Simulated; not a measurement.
# Cu6S4K2, a composed functional: a self-consistent calculation at fixed positions

Program: an electronic-structure code (development build), plane waves with its own PAW datasets. The cell is a slab in vacuum. It was generated, and needn't be a real material.

## Input

Lengths are in Å, energies in eV and positions fractional. Keys for the starting density, mixing and convergence are left out.

```yaml
crystal:
  lattice:
    - [4.122516, 0.0, 0.0]
    - [0.071672, -7.839348, 0.0]
    - [0.0, 0.0, 22.44821825]
  atoms:
    - { symbol: Cu, position: [0.727645, 0.780076, 0.53248585] }
    - { symbol: Cu, position: [0.758751, 0.558735, 0.45520652] }
    - { symbol: S, position: [0.678575, 0.619479, 0.6213508] }
    - { symbol: S, position: [0.730859, 0.725463, 0.37864921] }
    - { symbol: Cu, position: [0.213256, 0.826004, 0.61478445] }
    - { symbol: Cu, position: [0.284831, 0.42595, 0.38073495] }
    - { symbol: K, position: [0.773539, 0.213875, 0.57697818] }
    - { symbol: K, position: [0.77163, 0.100192, 0.41940719] }
    - { symbol: Cu, position: [0.255377, 0.560253, 0.54351309] }
    - { symbol: Cu, position: [0.235372, 0.731079, 0.43902061] }
    - { symbol: S, position: [0.269975, 0.930907, 0.49072325] }
    - { symbol: S, position: [0.210572, 0.385435, 0.47830577] }
kpoints:
  mp_grid: { grid: [5, 3, 1], shift: [0.0, 0.5, 0.0] }
magnetization:
  spin_polarized: false
scf:
  occupations: { method: fermi_dirac }
  lower_state_search: "off"
hamiltonian:
  pseudopotentials: { kind: paw }
  xc: { exchange: r2scan, correlation: pbe }
efield:
  axis: 3
  dipole_correction: true
basis:
  ecutwfc: 500
```

## Result

- Free energy: -46493.1076 eV per cell, -3874.4256 eV per atom (its zero depends on the PAW datasets)
- Energy extrapolated to zero smearing: -46493.0808 eV per cell
- Valence electrons: 156
- k-points at the start of the run: 8
- Spin: not polarised

Electrons near each atom are the smooth valence density's integral over a sphere (radii in Å: Cu 1.40, S 1.32, K 1.40). The spheres may overlap, only waves up to 11 Å⁻¹ are summed, and the values aren't ionic charges.

| Atom | Electrons |
|---|---|
| Cu 1 | 18.52 |
| Cu 2 | 18.82 |
| S 3 | 5.25 |
| S 4 | 5.37 |
| Cu 5 | 18.12 |
| Cu 6 | 18.22 |
| K 7 | 7.81 |
| K 8 | 7.89 |
| Cu 9 | 18.78 |
| Cu 10 | 19.06 |
| S 11 | 5.66 |
| S 12 | 5.67 |

Long-wave Fourier components of the smooth valence density, as the integral over the cell of the density times exp(-iG·r), in electrons:

| h k l | d, Å | Re | Im |
|---|---|---|---|
| 0 0 1 | 22.448 | -136 | -5.12 |
| 0 0 2 | 11.224 | 86.8 | 8.32 |
| 0 1 0 | 7.839 | -36.2 | 52.7 |
| 0 0 3 | 7.483 | -29.8 | -8.66 |
| 0 1 1 | 7.401 | 21.1 | -33.4 |
| 0 1 -1 | 7.401 | 42.8 | -61.1 |
| 0 1 2 | 6.427 | -6.54 | 13.1 |
| 0 1 -2 | 6.427 | -36.6 | 54.3 |
| 0 0 4 | 5.612 | -12.3 | 6.48 |
| 0 1 3 | 5.413 | 0.13 | -1.13 |
| 0 1 -3 | 5.413 | 20.3 | -35.3 |
| 0 1 4 | 4.563 | -3.58 | 0.63 |
| 0 1 -4 | 4.563 | -1.22 | 12.3 |
| 0 0 5 | 4.490 | 29.0 | -2.90 |

This state isn't known to be the ground state.
